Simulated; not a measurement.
# Th4Se12Mn4, a composed functional +U: a self-consistent calculation at fixed positions

Program: an electronic-structure code (development build), plane waves with its own PAW datasets. The cell is strained, with displaced atoms. It was generated, and needn't be a real material.

## Input

Lengths are in Å, energies in eV and positions fractional. Keys for the starting density, mixing and convergence are left out.

```yaml
crystal:
  lattice:
    - [8.054468, -0.115616, 0.060338]
    - [2.105376, -6.292654, 0.182934]
    - [-0.069527, 0.243694, -9.621089]
  atoms:
    - { symbol: Th, position: [0.377914, 0.501383, 0.748184] }
    - { symbol: Th, position: [0.876085, 0.502768, 0.752771] }
    - { symbol: Th, position: [0.129211, 0.498386, 0.250579] }
    - { symbol: Th, position: [0.627515, 0.499919, 0.247615] }
    - { symbol: Se, position: [0.044617, 0.832546, 0.746745] }
    - { symbol: Se, position: [0.547228, 0.829607, 0.747188] }
    - { symbol: Se, position: [0.459181, 0.159594, 0.245796] }
    - { symbol: Se, position: [0.960894, 0.160456, 0.247814] }
    - { symbol: Mn, position: [0.003684, 0.99614, 0.999586], spin: 4.5 }
    - { symbol: Mn, position: [0.495089, 0.99884, 0.995006], spin: -4.5 }
    - { symbol: Mn, position: [0.005965, 0.997043, 0.49682], spin: 4.5 }
    - { symbol: Mn, position: [0.503799, 0.995, 0.500591], spin: -4.5 }
    - { symbol: Se, position: [0.179518, 0.293414, 0.938464] }
    - { symbol: Se, position: [0.681342, 0.287872, 0.943609] }
    - { symbol: Se, position: [0.322652, 0.712478, 0.441783] }
    - { symbol: Se, position: [0.821761, 0.709533, 0.441589] }
    - { symbol: Se, position: [0.321787, 0.710098, 0.061103] }
    - { symbol: Se, position: [0.825228, 0.711644, 0.058712] }
    - { symbol: Se, position: [0.185322, 0.288052, 0.550546] }
    - { symbol: Se, position: [0.681034, 0.281652, 0.555842] }
kpoints:
  mp_grid: { grid: [3, 3, 2], shift: [0.5, 0.0, 0.5] }
magnetization:
  spin_polarized: true
scf:
  occupations: { method: fermi_dirac, width: 0.0365 }
hamiltonian:
  pseudopotentials: { kind: paw }
  xc: { exchange: b88, correlation: pbe }
  hubbard:
    projectors: all-electron-ortho-atomic
    sites: [{ species: Mn, l: d, u_eff: 2.39 }]
basis:
  ecutwfc: 420
```

## Result

- Free energy: -134545.3712 eV per cell, -6727.2686 eV per atom (its zero depends on the PAW datasets)
- Energy extrapolated to zero smearing: -134545.3712 eV per cell
- Valence electrons: 300
- k-points at the start of the run: 9
- Spin: collinear

Electrons near each atom are the smooth valence density's integral over a sphere (radii in Å: Th 1.40, Se 1.40, Mn 1.40). The spheres may overlap, only waves up to 11 Å⁻¹ are summed, and the values aren't ionic charges. The spin moments are the program's own, from other spheres that don't overlap.

| Atom | Electrons | Spin moment, μB |
|---|---|---|
| Th 1 | 8.49 | 0.02 |
| Th 2 | 8.49 | -0.03 |
| Th 3 | 8.49 | -0.03 |
| Th 4 | 8.48 | 0.03 |
| Se 5 | 15.19 | 0.02 |
| Se 6 | 15.22 | -0.02 |
| Se 7 | 15.18 | -0.02 |
| Se 8 | 15.19 | 0.02 |
| Mn 9 | 13.91 | 4.33 |
| Mn 10 | 13.89 | -4.34 |
| Mn 11 | 13.88 | 4.39 |
| Mn 12 | 13.90 | -4.38 |
| Se 13 | 15.10 | 0.00 |
| Se 14 | 15.09 | 0.00 |
| Se 15 | 15.14 | 0.00 |
| Se 16 | 15.13 | 0.00 |
| Se 17 | 15.11 | 0.00 |
| Se 18 | 15.09 | 0.00 |
| Se 19 | 15.11 | 0.00 |
| Se 20 | 15.11 | 0.00 |

Long-wave Fourier components of the smooth valence density, as its integral over the cell times exp(-iG·r), in electrons:

| h k l | d, Å | Re | Im |
|---|---|---|---|
| 0 0 1 | 9.610 | -0.24 | -0.86 |
| 1 0 0 | 7.602 | -0.04 | -1.05 |
| 0 1 0 | 6.256 | 20.4 | 1.94 |
| 1 0 1 | 5.971 | -0.13 | -0.59 |
| 1 0 -1 | 5.954 | 1.28 | 0.87 |
| 1 1 0 | 5.877 | -0.34 | 0.34 |
| 0 1 -1 | 5.372 | 9.10 | 0.03 |
| 0 1 1 | 5.123 | -10.8 | -1.44 |
| 1 1 -1 | 5.121 | 0.85 | 0.64 |
| 1 1 1 | 4.913 | -0.23 | -0.81 |
| 0 0 2 | 4.805 | 48.2 | 0.16 |
| 1 -1 0 | 4.197 | 0.00 | -0.45 |
| 1 0 2 | 4.067 | 0.58 | 0.53 |
| 1 0 -2 | 4.056 | -0.45 | -2.05 |

A later search on this cell and these settings reached a state 1.6 meV per atom lower, so the state above isn't the ground state.
